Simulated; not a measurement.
# Cu2La2Se2O2, PBE: a self-consistent calculation at fixed positions

Program: an electronic-structure code (development build), plane waves with its own PAW datasets. The cell is strained, with displaced atoms. It was generated, and needn't be a real material.

## Input

Lengths are in Å, energies in eV and positions fractional. Keys for the starting density, mixing and convergence are left out.

```yaml
crystal:
  lattice:
    - [3.957505, -0.04769, 0.047445]
    - [-0.04769, 3.997612, 0.07887]
    - [0.102628, 0.170601, 8.876583]
  atoms:
    - { symbol: Cu, position: [0.204115, 0.768894, 0.487886], spin: 1.0 }
    - { symbol: Cu, position: [0.75756, 0.234353, 0.51371], spin: 1.0 }
    - { symbol: La, position: [0.271889, 0.255407, 0.137614], spin: 0.0 }
    - { symbol: La, position: [0.746829, 0.756511, 0.859255], spin: 0.0 }
    - { symbol: Se, position: [0.28029, 0.23711, 0.670872], spin: 0.0 }
    - { symbol: Se, position: [0.74929, 0.766602, 0.33883], spin: 0.0 }
    - { symbol: O, position: [0.262532, 0.744383, 0.002396], spin: 0.0 }
    - { symbol: O, position: [0.758364, 0.258505, 0.993251], spin: 0.0 }
kpoints:
  mp_grid: { grid: [5, 5, 2], shift: [0.0, 0.5, 0.0] }
magnetization:
  spin_polarized: true
scf:
  occupations: { method: fermi_dirac }
hamiltonian:
  pseudopotentials: { kind: paw }
  xc: pbe
basis:
  ecutwfc: 420
```

## Result

- Free energy: -37834.2147 eV per cell, -4729.2768 eV per atom (its zero depends on the PAW datasets)
- Energy extrapolated to zero smearing: -37834.2147 eV per cell
- Valence electrons: 104
- k-points at the start of the run: 26
- Spin: collinear, with every site's spin moment under 0.01 μB

Electrons near each atom are the smooth valence density's integral over a sphere (radii in Å: Cu 1.40, La 1.40, Se 1.40, O 0.95). The spheres may overlap, only waves up to 11 Å⁻¹ are summed, and the values aren't ionic charges.

| Atom | Electrons |
|---|---|
| Cu 1 | 18.70 |
| Cu 2 | 18.69 |
| La 3 | 8.34 |
| La 4 | 8.37 |
| Se 5 | 15.24 |
| Se 6 | 15.28 |
| O 7 | 5.74 |
| O 8 | 5.74 |

Long-wave Fourier components of the smooth valence density, as its integral over the cell times exp(-iG·r), in electrons:

| h k l | d, Å | Re | Im |
|---|---|---|---|
| 0 0 1 | 8.870 | -27.9 | 0.94 |
| 0 0 2 | 4.435 | 28.2 | 0.72 |
| 0 1 0 | 3.994 | 5.47 | -0.06 |
| 1 0 0 | 3.956 | 1.85 | 0.95 |
| 0 1 1 | 3.697 | 10.6 | -0.59 |
| 1 0 1 | 3.646 | 5.13 | -3.19 |
| 0 1 -1 | 3.590 | -20.5 | -0.74 |
| 1 0 -1 | 3.581 | -14.6 | 0.37 |
| 0 1 2 | 3.028 | -29.6 | 1.62 |
| 1 0 2 | 2.988 | -16.6 | 4.10 |
| 0 0 3 | 2.957 | -4.45 | -1.40 |
| 1 0 -2 | 2.917 | 27.7 | -1.23 |
| 0 1 -2 | 2.912 | 31.8 | 0.46 |
| 1 -1 0 | 2.846 | -7.94 | -4.93 |

This state isn't known to be the ground state.
